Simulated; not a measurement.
# Ba16O16, PBE +U: a self-consistent calculation at fixed positions

Program: an electronic-structure code (development build), plane waves with its own PAW datasets. The cell is a crystal's, with a point defect. It was generated, and needn't be a real material.

## Input

Lengths are in Å, energies in eV and positions fractional. Keys for the starting density, mixing and convergence are left out.

```yaml
crystal:
  lattice:
    - [-5.52749979, 5.52749979, 5.52749979]
    - [5.52749979, -5.52749979, 5.52749979]
    - [5.52749979, 5.52749979, -5.52749979]
  atoms:
    - { symbol: Ba, position: [0.990325665, 0.990325665, 0.0] }
    - { symbol: Ba, position: [0.990325665, 0.25, 0.740325665] }
    - { symbol: Ba, position: [0.0, 0.5, 0.5] }
    - { symbol: Ba, position: [0.0, 0.75, 0.25] }
    - { symbol: Ba, position: [0.25, 0.990325665, 0.740325665] }
    - { symbol: Ba, position: [0.25, 0.25, 0.5] }
    - { symbol: Ba, position: [0.25, 0.509674335, 0.259674335] }
    - { symbol: Ba, position: [0.25, 0.75, 0.0] }
    - { symbol: Ba, position: [0.5, 0.0, 0.5] }
    - { symbol: Ba, position: [0.509674335, 0.25, 0.259674335] }
    - { symbol: Ba, position: [0.509674335, 0.509674335, 0.0] }
    - { symbol: Ba, position: [0.5, 0.75, 0.75] }
    - { symbol: Ba, position: [0.75, 0.0, 0.25] }
    - { symbol: Ba, position: [0.75, 0.25, 0.0] }
    - { symbol: Ba, position: [0.75, 0.5, 0.75] }
    - { symbol: Ba, position: [0.75, 0.75, 0.5] }
    - { symbol: O, position: [0.5, 0.5, 0.5] }
    - { symbol: O, position: [0.5, 0.75, 0.25] }
    - { symbol: O, position: [0.5, 0.0, 0.0] }
    - { symbol: O, position: [0.5, 0.25, 0.75] }
    - { symbol: O, position: [0.75, 0.5, 0.25] }
    - { symbol: O, position: [0.75, 0.75, 0.0] }
    - { symbol: O, position: [0.75, 0.0, 0.75] }
    - { symbol: O, position: [0.75, 0.25, 0.5] }
    - { symbol: O, position: [0.0, 0.5, 0.0] }
    - { symbol: O, position: [0.0, 0.75, 0.75] }
    - { symbol: O, position: [0.0, 0.0, 0.5] }
    - { symbol: O, position: [0.0, 0.25, 0.25] }
    - { symbol: O, position: [0.25, 0.5, 0.75] }
    - { symbol: O, position: [0.25, 0.75, 0.5] }
    - { symbol: O, position: [0.25, 0.0, 0.25] }
    - { symbol: O, position: [0.25, 0.25, 0.0] }
kpoints:
  mp_grid: { grid: [3, 3, 3], shift: [0.0, 0.0, 0.0] }
magnetization:
  spin_polarized: true
  initial_magnetization: 1.0
scf:
  occupations: { method: gaussian, width: 0.022 }
hamiltonian:
  pseudopotentials: { kind: paw }
  xc: pbe
  hubbard:
    projectors: all-electron-ortho-atomic
    sites: [{ species: O, l: p, u_eff: 6.89 }]
basis:
  ecutwfc: 420
total_charge: 1
```

## Result

- Free energy: -104295.4896 eV per cell, -3259.2340 eV per atom (its zero depends on the PAW datasets)
- Energy extrapolated to zero smearing: -104295.4896 eV per cell
- Valence electrons: 255
- k-points at the start of the run: 14 (the crystal's symmetry wasn't imposed)
- Spin: collinear

Electrons near each atom are the smooth valence density's integral over a sphere (radii in Å: Ba 1.40, O 0.95). The spheres may overlap, only waves up to 11 Å⁻¹ are summed, and the values aren't ionic charges. The spin moments are the program's own, from other spheres that don't overlap.

| Atom | Electrons | Spin moment, μB |
|---|---|---|
| Ba 1 | 7.39 | 0.00 |
| Ba 2 | 7.39 | 0.00 |
| Ba 3 | 7.39 | 0.00 |
| Ba 4 | 7.39 | 0.00 |
| Ba 5 | 7.39 | 0.00 |
| Ba 6 | 7.39 | 0.00 |
| Ba 7 | 7.39 | 0.00 |
| Ba 8 | 7.39 | 0.00 |
| Ba 9 | 7.39 | 0.00 |
| Ba 10 | 7.39 | 0.00 |
| Ba 11 | 7.39 | 0.00 |
| Ba 12 | 7.39 | 0.00 |
| Ba 13 | 7.39 | 0.00 |
| Ba 14 | 7.39 | 0.00 |
| Ba 15 | 7.39 | 0.00 |
| Ba 16 | 7.39 | 0.00 |
| O 17 | 5.68 | 0.00 |
| O 18 | 5.68 | 0.00 |
| O 19 | 5.68 | 0.00 |
| O 20 | 5.68 | 0.00 |
| O 21 | 5.68 | 0.00 |
| O 22 | 5.70 | 0.01 |
| O 23 | 5.68 | 0.00 |
| O 24 | 5.70 | 0.01 |
| O 25 | 5.68 | 0.00 |
| O 26 | 5.68 | 0.00 |
| O 27 | 5.68 | 0.00 |
| O 28 | 5.68 | 0.00 |
| O 29 | 5.68 | 0.00 |
| O 30 | 5.70 | 0.01 |
| O 31 | 5.68 | 0.00 |
| O 32 | 5.44 | 0.92 |

Long-wave Fourier components of the smooth valence density, as its integral over the cell times exp(-iG·r), in electrons:

| h k l | d, Å | Re | Im |
|---|---|---|---|
| 0 0 1 | 7.817 | -2.24 | 0.00 |
| 0 1 0 | 7.817 | 0.00 | 2.26 |
| 0 1 -1 | 7.817 | 0.00 | 2.24 |
| 1 0 0 | 7.817 | 0.00 | 2.26 |
| 1 0 -1 | 7.817 | 0.00 | 2.24 |
| 1 -1 0 | 7.817 | -2.26 | 0.00 |
| 1 1 -1 | 5.527 | 0.38 | 0.00 |
| 1 -1 1 | 5.527 | -0.38 | 0.00 |
| 1 -1 -1 | 5.527 | -0.38 | 0.00 |
| 0 1 1 | 4.513 | 0.00 | 1.67 |
| 0 1 -2 | 4.513 | 0.00 | 1.58 |
| 0 2 -1 | 4.513 | 1.67 | 0.00 |
| 1 0 1 | 4.513 | 0.00 | 1.67 |
| 1 0 -2 | 4.513 | 0.00 | 1.58 |

This state isn't known to be the ground state.
